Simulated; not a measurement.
# SrSnHGa, a composed functional: a self-consistent calculation at fixed positions

Program: an electronic-structure code (development build), plane waves with its own PAW datasets. The cell matches entry 4124022 of the Crystallography Open Database, at 1.042 times its volume per atom.

## Input

Lengths are in Å, energies in eV and positions fractional. Keys for the starting density, mixing and convergence are left out.

```yaml
crystal:
  lattice:
    - [4.544306, 0.0, 0.0]
    - [-2.272153, 3.935489, 0.0]
    - [0.0, 0.0, 5.262308]
  atoms:
    - { symbol: Sr, position: [0.0, 0.0, 0.0] }
    - { symbol: Sn, position: [0.3333, 0.6667, 0.4521] }
    - { symbol: H, position: [0.6667, 0.3333, 0.9366] }
    - { symbol: Ga, position: [0.6667, 0.3333, 0.6006] }
kpoints:
  mp_grid: { grid: [5, 5, 4], shift: [0.0, 0.0, 0.5] }
magnetization:
  spin_polarized: false
scf:
  occupations: { method: gaussian, width: 0.0143 }
  lower_state_search: "off"
hamiltonian:
  pseudopotentials: { kind: paw }
  xc: { exchange: { b88: 0.39, pbe: 0.61 }, correlation: pbe }
basis:
  ecutwfc: 420
```

## Result

- Free energy: -13385.8505 eV per cell, -3346.4626 eV per atom (its zero depends on the PAW datasets)
- Energy extrapolated to zero smearing: -13385.8505 eV per cell
- Valence electrons: 38
- k-points at the start of the run: 30
- Spin: not polarised

Electrons near each atom are the smooth valence density's integral over a sphere (radii in Å: Sr 1.40, Sn 1.40, H 0.66, Ga 1.40). The spheres may overlap, only waves up to 11 Å⁻¹ are summed, and the values aren't ionic charges.

| Atom | Electrons |
|---|---|
| Sr 1 | 7.98 |
| Sn 2 | 12.32 |
| H 3 | 0.65 |
| Ga 4 | 12.03 |

Long-wave Fourier components of the smooth valence density, as its integral over the cell times exp(-iG·r), in electrons:

| h k l | d, Å | Re | Im |
|---|---|---|---|
| 0 0 1 | 5.262 | -11.9 | 3.63 |
| 0 1 0 | 3.936 | -4.62 | -0.97 |
| 1 0 0 | 3.936 | -4.62 | 0.97 |
| 1 -1 0 | 3.936 | -4.64 | -0.97 |
| 0 1 1 | 3.152 | 19.6 | -2.71 |
| 0 1 -1 | 3.152 | 5.10 | 0.50 |
| 1 0 1 | 3.152 | 5.10 | -0.50 |
| 1 0 -1 | 3.152 | 19.6 | 2.71 |
| 1 -1 1 | 3.152 | 19.6 | -2.71 |
| 1 -1 -1 | 3.152 | 5.11 | 0.50 |
| 0 0 2 | 2.631 | 12.8 | -3.53 |
| 1 1 0 | 2.272 | 17.3 | 0.00 |
| 1 -2 0 | 2.272 | 17.3 | 0.00 |
| 2 -1 0 | 2.272 | 17.3 | 0.00 |

This state isn't known to be the ground state.
